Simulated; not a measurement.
# Ru4Nd2, PBE: a self-consistent calculation at fixed positions

Program: an electronic-structure code (development build), plane waves with its own PAW datasets. The cell is strained, with displaced atoms. It was generated, and needn't be a real material.

## Input

Lengths are in Å, energies in eV and positions fractional. Keys for the starting density, mixing and convergence are left out.

```yaml
crystal:
  lattice:
    - [-0.021342, 3.921596, 3.870874]
    - [3.861281, -0.048745, 3.898277]
    - [3.799889, 3.887607, 0.012647]
  atoms:
    - { symbol: Ru, position: [0.614877, 0.62141, 0.621076] }
    - { symbol: Ru, position: [0.116493, 0.629086, 0.625197] }
    - { symbol: Ru, position: [0.634372, 0.602219, 0.148707] }
    - { symbol: Ru, position: [0.63183, 0.12021, 0.618669] }
    - { symbol: Nd, position: [0.006116, 0.009572, 0.995264] }
    - { symbol: Nd, position: [0.253211, 0.243581, 0.253119] }
kpoints:
  mp_grid: { grid: [4, 4, 4], shift: [0.0, 0.0, 0.5] }
magnetization:
  spin_polarized: false
scf:
  occupations: { method: fermi_dirac }
  lower_state_search: "off"
hamiltonian:
  pseudopotentials: { kind: paw }
  xc: pbe
basis:
  ecutwfc: 420
```

## Result

- Free energy: -38174.9112 eV per cell, -6362.4852 eV per atom (its zero depends on the PAW datasets)
- Energy extrapolated to zero smearing: -38174.3780 eV per cell
- Valence electrons: 92
- k-points at the start of the run: 32
- Spin: not polarised

Electrons near each atom are the smooth valence density's integral over a sphere (radii in Å: Ru 1.40, Nd 1.40). The spheres may overlap, only waves up to 11 Å⁻¹ are summed, and the values aren't ionic charges.

| Atom | Electrons |
|---|---|
| Ru 1 | 15.09 |
| Ru 2 | 15.07 |
| Ru 3 | 15.11 |
| Ru 4 | 15.09 |
| Nd 5 | 11.60 |
| Nd 6 | 11.60 |

Long-wave Fourier components of the smooth valence density, as its integral over the cell times exp(-iG·r), in electrons:

| h k l | d, Å | Re | Im |
|---|---|---|---|
| 0 1 0 | 4.536 | -8.76 | 6.58 |
| 1 0 0 | 4.493 | -7.58 | 8.65 |
| 1 1 1 | 4.461 | -9.36 | -7.83 |
| 0 0 1 | 4.441 | -10.4 | 6.71 |
| 1 0 1 | 3.928 | 2.83 | 0.04 |
| 1 1 0 | 3.878 | 1.78 | -0.93 |
| 0 1 1 | 3.841 | -0.52 | -0.45 |
| 1 -1 0 | 2.776 | 11.4 | -1.71 |
| 0 1 -1 | 2.765 | 11.9 | -2.92 |
| 2 1 1 | 2.755 | 11.5 | -4.25 |
| 1 2 1 | 2.743 | 11.4 | -1.51 |
| 1 1 2 | 2.717 | 11.5 | 1.15 |
| 1 0 -1 | 2.715 | 11.2 | -2.07 |
| 1 -1 1 | 2.380 | 12.5 | -16.5 |

This state isn't known to be the ground state.
